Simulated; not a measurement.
# RhCs2Cl6, LDA: a self-consistent calculation at fixed positions

Program: an electronic-structure code (development build), plane waves with its own PAW datasets. The cell is a known structure type with other elements put in, at an estimated volume. It was generated, and needn't be a real material.

## Input

Lengths are in Å, energies in eV and positions fractional. Keys for the starting density, mixing and convergence are left out.

```yaml
crystal:
  lattice:
    - [0.0, 5.30343437, 5.30343437]
    - [5.30343437, 0.0, 5.30343437]
    - [5.30343437, 5.30343437, 0.0]
  atoms:
    - { symbol: Rh, position: [0.0, 0.0, 0.0], spin: 5.0 }
    - { symbol: Cs, position: [0.25, 0.25, 0.25] }
    - { symbol: Cs, position: [0.75, 0.75, 0.75] }
    - { symbol: Cl, position: [0.784868768, 0.215131232, 0.215131232] }
    - { symbol: Cl, position: [0.215131232, 0.784868768, 0.784868768] }
    - { symbol: Cl, position: [0.215131232, 0.784868768, 0.215131232] }
    - { symbol: Cl, position: [0.784868768, 0.215131232, 0.784868768] }
    - { symbol: Cl, position: [0.215131232, 0.215131232, 0.784868768] }
    - { symbol: Cl, position: [0.784868768, 0.784868768, 0.215131232] }
kpoints:
  mp_grid: { grid: [3, 3, 3], shift: [0.0, 0.0, 0.0] }
magnetization:
  spin_polarized: true
scf:
  occupations: { method: fermi_dirac }
hamiltonian:
  pseudopotentials: { kind: paw }
  xc: lda
basis:
  ecutwfc: 420
```

## Result

- Free energy: -23563.8195 eV per cell, -2618.2022 eV per atom (its zero depends on the PAW datasets)
- Energy extrapolated to zero smearing: -23563.6977 eV per cell
- Valence electrons: 77
- k-points at the start of the run: 4
- Spin: collinear
- Total spin moment of the cell: about 0.5 μB

Electrons near each atom are the smooth valence density's integral over a sphere (radii in Å: Rh 1.40, Cs 1.40, Cl 1.28). The spheres may overlap, only waves up to 11 Å⁻¹ are summed, and the values aren't ionic charges. The spin moments are the program's own, from other spheres that don't overlap.

| Atom | Electrons | Spin moment, μB |
|---|---|---|
| Rh 1 | 16.58 | 0.26 |
| Cs 2 | 6.65 | 0.00 |
| Cs 3 | 6.65 | 0.00 |
| Cl 4 | 6.20 | 0.02 |
| Cl 5 | 6.20 | 0.02 |
| Cl 6 | 6.20 | 0.02 |
| Cl 7 | 6.20 | 0.02 |
| Cl 8 | 6.20 | 0.02 |
| Cl 9 | 6.20 | 0.02 |

Long-wave Fourier components of the smooth valence density, as the integral over the cell of the density times exp(-iG·r), in electrons:

| h k l | d, Å | Re | Im |
|---|---|---|---|
| 0 1 0 | 6.124 | 22.7 | 0.00 |
| 1 0 0 | 6.124 | 22.7 | 0.00 |
| 1 1 1 | 6.124 | 22.7 | 0.00 |
| 0 0 1 | 6.124 | 22.7 | 0.00 |
| 0 1 1 | 5.303 | 14.5 | 0.00 |
| 1 0 1 | 5.303 | 14.5 | 0.00 |
| 1 1 0 | 5.303 | 14.5 | 0.00 |
| 1 -1 0 | 3.750 | 13.5 | 0.00 |
| 1 2 1 | 3.750 | 13.5 | 0.00 |
| 2 1 1 | 3.750 | 13.5 | 0.00 |
| 0 1 -1 | 3.750 | 13.5 | 0.00 |
| 1 0 -1 | 3.750 | 13.5 | 0.00 |
| 1 1 2 | 3.750 | 13.5 | 0.00 |
| 0 2 1 | 3.198 | 9.66 | 0.00 |

This state isn't known to be the ground state.
